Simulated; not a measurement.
# Ag2S6Ta2, PBE with spin-orbit coupling: a self-consistent calculation at fixed positions

Program: an electronic-structure code (development build), plane waves with its own PAW datasets. The cell is a crystal's, with a point defect. It was generated, and needn't be a real material.

## Input

Lengths are in Å, energies in eV and positions fractional. Keys for the starting density, mixing and convergence are left out.

```yaml
crystal:
  lattice:
    - [3.238666, -0.036874, 0.02987]
    - [1.696133, -6.830121, -0.073758]
    - [-0.068568, -0.097754, -7.653621]
  atoms:
    - { symbol: Ag, position: [0.989205, 0.002541, 0.747558] }
    - { symbol: S, position: [0.983137, 0.005684, 0.255409] }
    - { symbol: S, position: [0.922684, 0.210074, 0.003427] }
    - { symbol: S, position: [0.117995, 0.797594, 0.510408] }
    - { symbol: S, position: [0.669514, 0.648444, 0.824527] }
    - { symbol: Ag, position: [0.310707, 0.344401, 0.334762] }
    - { symbol: Ta, position: [0.236571, 0.473087, 0.011752] }
    - { symbol: Ta, position: [0.738553, 0.534811, 0.496345] }
    - { symbol: S, position: [0.658553, 0.664713, 0.19913] }
    - { symbol: S, position: [0.335501, 0.33708, 0.685092] }
kpoints:
  mp_grid: { grid: [6, 3, 3], shift: [0.5, 0.5, 0.5] }
magnetization:
  noncollinear: true
  spin_orbit: true
scf:
  occupations: { method: gaussian, width: 0.0156 }
hamiltonian:
  pseudopotentials: { kind: paw_fr }
  xc: pbe
basis:
  ecutwfc: 420
```

## Result

- Free energy: -40509.1615 eV per cell, -4050.9162 eV per atom (its zero depends on the PAW datasets)
- Energy extrapolated to zero smearing: -40509.1611 eV per cell
- Valence electrons: 100
- k-points at the start of the run: 27
- Spin: spinor wavefunctions, with every site's spin moment under 0.01 μB

Electrons near each atom are the smooth valence density's integral over a sphere (radii in Å: Ag 1.40, S 1.32, Ta 1.40). The spheres may overlap, only waves up to 11 Å⁻¹ are summed, and the values aren't ionic charges.

| Atom | Electrons |
|---|---|
| Ag 1 | 18.12 |
| S 2 | 5.18 |
| S 3 | 5.60 |
| S 4 | 5.63 |
| S 5 | 5.53 |
| Ag 6 | 18.49 |
| Ta 7 | 11.50 |
| Ta 8 | 11.68 |
| S 9 | 5.51 |
| S 10 | 5.48 |

Long-wave Fourier components of the smooth valence density, as its integral over the cell times exp(-iG·r), in electrons:

| h k l | d, Å | Re | Im |
|---|---|---|---|
| 0 0 1 | 7.651 | -7.50 | 0.83 |
| 0 1 0 | 6.809 | -14.6 | -10.2 |
| 0 1 1 | 5.153 | -5.01 | 17.0 |
| 0 1 -1 | 5.021 | 10.9 | -19.3 |
| 0 0 2 | 3.825 | -9.10 | 9.18 |
| 0 2 0 | 3.404 | 16.4 | 8.54 |
| 0 1 2 | 3.373 | -14.9 | -1.38 |
| 0 1 -2 | 3.299 | -29.4 | 9.87 |
| 1 1 0 | 3.166 | 6.25 | 8.19 |
| 0 2 1 | 3.141 | 10.2 | 6.27 |
| 1 0 0 | 3.134 | 11.1 | -9.03 |
| 0 2 -1 | 3.081 | -6.33 | -19.3 |
| 1 1 -1 | 2.938 | -4.70 | -13.8 |
| 1 0 -1 | 2.925 | 11.6 | -14.5 |

This state isn't known to be the ground state.
